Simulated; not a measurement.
# S2Ge2Ca2, HSE06: a self-consistent calculation at fixed positions

Program: an electronic-structure code (development build), plane waves with its own PAW datasets. The cell is a known structure type with other elements put in, at an estimated volume. It was generated, and needn't be a real material.

## Input

Lengths are in Å, energies in eV and positions fractional. Keys for the starting density, mixing and convergence are left out.

```yaml
crystal:
  lattice:
    - [3.752589, 0.0, 0.0]
    - [0.0, 3.752589, 0.0]
    - [0.0, 0.0, 8.339086]
  atoms:
    - { symbol: S, position: [0.0, 0.5, 0.618] }
    - { symbol: S, position: [0.5, 0.0, 0.382] }
    - { symbol: Ge, position: [0.0, 0.0, 0.0] }
    - { symbol: Ge, position: [0.5, 0.5, 0.0] }
    - { symbol: Ca, position: [0.0, 0.5, 0.267] }
    - { symbol: Ca, position: [0.5, 0.0, 0.733] }
kpoints:
  mp_grid: { grid: [3, 3, 2], shift: [0, 0, 0] }
magnetization:
  spin_polarized: false
scf:
  occupations: { method: gaussian, width: 0.2624 }
hamiltonian:
  pseudopotentials: { kind: paw }
  xc: hse06
basis:
  ecutwfc: 420
```

## Result

The hybrid ran on the mesh above. Its free energy and density were then corrected to a 5×5×2 mesh, by adding the change that a PBE run showed between the two meshes.

- Free energy: -14035.3130 eV per cell, -2339.2188 eV per atom (its zero depends on the PAW datasets)
- Valence electrons: 60
- k-points at the start of the run: 6
- Spin: not polarised

Electrons near each atom are the smooth valence density's integral over a sphere (radii in Å: S 1.32, Ge 1.40, Ca 1.40). The spheres may overlap, only waves up to 11 Å⁻¹ are summed, and the values aren't ionic charges.

| Atom | Electrons |
|---|---|
| S 1 | 5.27 |
| S 2 | 5.27 |
| Ge 3 | 12.98 |
| Ge 4 | 12.98 |
| Ca 5 | 8.57 |
| Ca 6 | 8.57 |

Long-wave Fourier components of the smooth valence density, as its integral over the cell times exp(-iG·r), in electrons:

| h k l | d, Å | Re | Im |
|---|---|---|---|
| 0 0 1 | 8.339 | 16.3 | 0.00 |
| 0 0 2 | 4.170 | 9.37 | 0.00 |
| 0 1 1 | 3.422 | 0.00 | 7.94 |
| 0 1 -1 | 3.422 | 0.00 | -7.94 |
| 1 0 1 | 3.422 | 0.00 | -7.94 |
| 1 0 -1 | 3.422 | 0.00 | 7.94 |
| 0 1 2 | 2.789 | 0.00 | 2.40 |
| 0 1 -2 | 2.789 | 0.00 | -2.40 |
| 1 0 2 | 2.789 | 0.00 | -2.40 |
| 1 0 -2 | 2.789 | 0.00 | 2.40 |
| 0 0 3 | 2.780 | 24.8 | 0.00 |
| 1 1 0 | 2.654 | 3.70 | 0.00 |
| 1 -1 0 | 2.654 | 3.70 | 0.00 |
| 1 1 1 | 2.529 | 20.8 | 0.00 |

This state isn't known to be the ground state.
